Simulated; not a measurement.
# IrRb2F6, r2SCAN: a self-consistent calculation at fixed positions

Program: an electronic-structure code (development build), plane waves with its own PAW datasets. The cell is strained, with displaced atoms. It was generated, and needn't be a real material.

## Input

Lengths are in Å, energies in eV and positions fractional. Keys for the starting density, mixing and convergence are left out.

```yaml
crystal:
  lattice:
    - [3.039227, 5.23589, -0.026863]
    - [-3.090315, 5.265386, -0.043443]
    - [0.01331, -0.032585, 4.90195]
  atoms:
    - { symbol: Ir, position: [0.983066, 4.0e-06, 0.518037] }
    - { symbol: Rb, position: [0.58577, 0.674879, 0.212718] }
    - { symbol: Rb, position: [0.336609, 0.368277, 0.789417] }
    - { symbol: F, position: [0.208362, 0.14227, 0.314965] }
    - { symbol: F, position: [0.74441, 0.16234, 0.285399] }
    - { symbol: F, position: [0.183981, 0.703538, 0.321604] }
    - { symbol: F, position: [0.288161, 0.834056, 0.728897] }
    - { symbol: F, position: [0.845551, 0.863565, 0.778521] }
    - { symbol: F, position: [0.848616, 0.234597, 0.722624] }
kpoints:
  mp_grid: { grid: [4, 4, 4], shift: [0.5, 0.0, 0.0] }
magnetization:
  spin_polarized: false
scf:
  occupations: { method: fermi_dirac }
  lower_state_search: "off"
hamiltonian:
  pseudopotentials: { kind: paw }
  xc: r2scan
basis:
  ecutwfc: 500
```

## Result

- Free energy: -23362.8672 eV per cell, -2595.8741 eV per atom (its zero depends on the PAW datasets)
- Energy extrapolated to zero smearing: -23362.7836 eV per cell
- Valence electrons: 77
- k-points at the start of the run: 32
- Spin: not polarised

Electrons near each atom are the smooth valence density's integral over a sphere (radii in Å: Ir 1.40, Rb 1.40, F 0.96). The spheres may overlap, only waves up to 11 Å⁻¹ are summed, and the values aren't ionic charges.

| Atom | Electrons |
|---|---|
| Ir 1 | 18.18 |
| Rb 2 | 7.50 |
| Rb 3 | 7.46 |
| F 4 | 6.68 |
| F 5 | 6.92 |
| F 6 | 6.84 |
| F 7 | 6.80 |
| F 8 | 6.74 |
| F 9 | 7.12 |

Long-wave Fourier components of the smooth valence density, as its integral over the cell times exp(-iG·r), in electrons:

| h k l | d, Å | Re | Im |
|---|---|---|---|
| 0 1 0 | 5.316 | 20.2 | 0.83 |
| 1 0 0 | 5.271 | 14.5 | -2.42 |
| 1 1 0 | 5.250 | 26.5 | 2.30 |
| 0 0 1 | 4.902 | -17.8 | 2.46 |
| 0 1 -1 | 3.624 | -14.1 | -0.93 |
| 1 1 -1 | 3.607 | -8.58 | -1.97 |
| 1 0 -1 | 3.593 | -12.5 | -2.29 |
| 1 0 1 | 3.586 | -15.8 | 7.38 |
| 0 1 1 | 3.583 | -13.6 | 4.41 |
| 1 1 1 | 3.559 | -20.9 | 2.77 |
| 1 -1 0 | 3.065 | 8.46 | 6.66 |
| 1 2 0 | 3.052 | 10.3 | 0.23 |
| 2 1 0 | 3.027 | 7.73 | 9.77 |
| 0 2 0 | 2.658 | -9.72 | -3.22 |

This state isn't known to be the ground state.
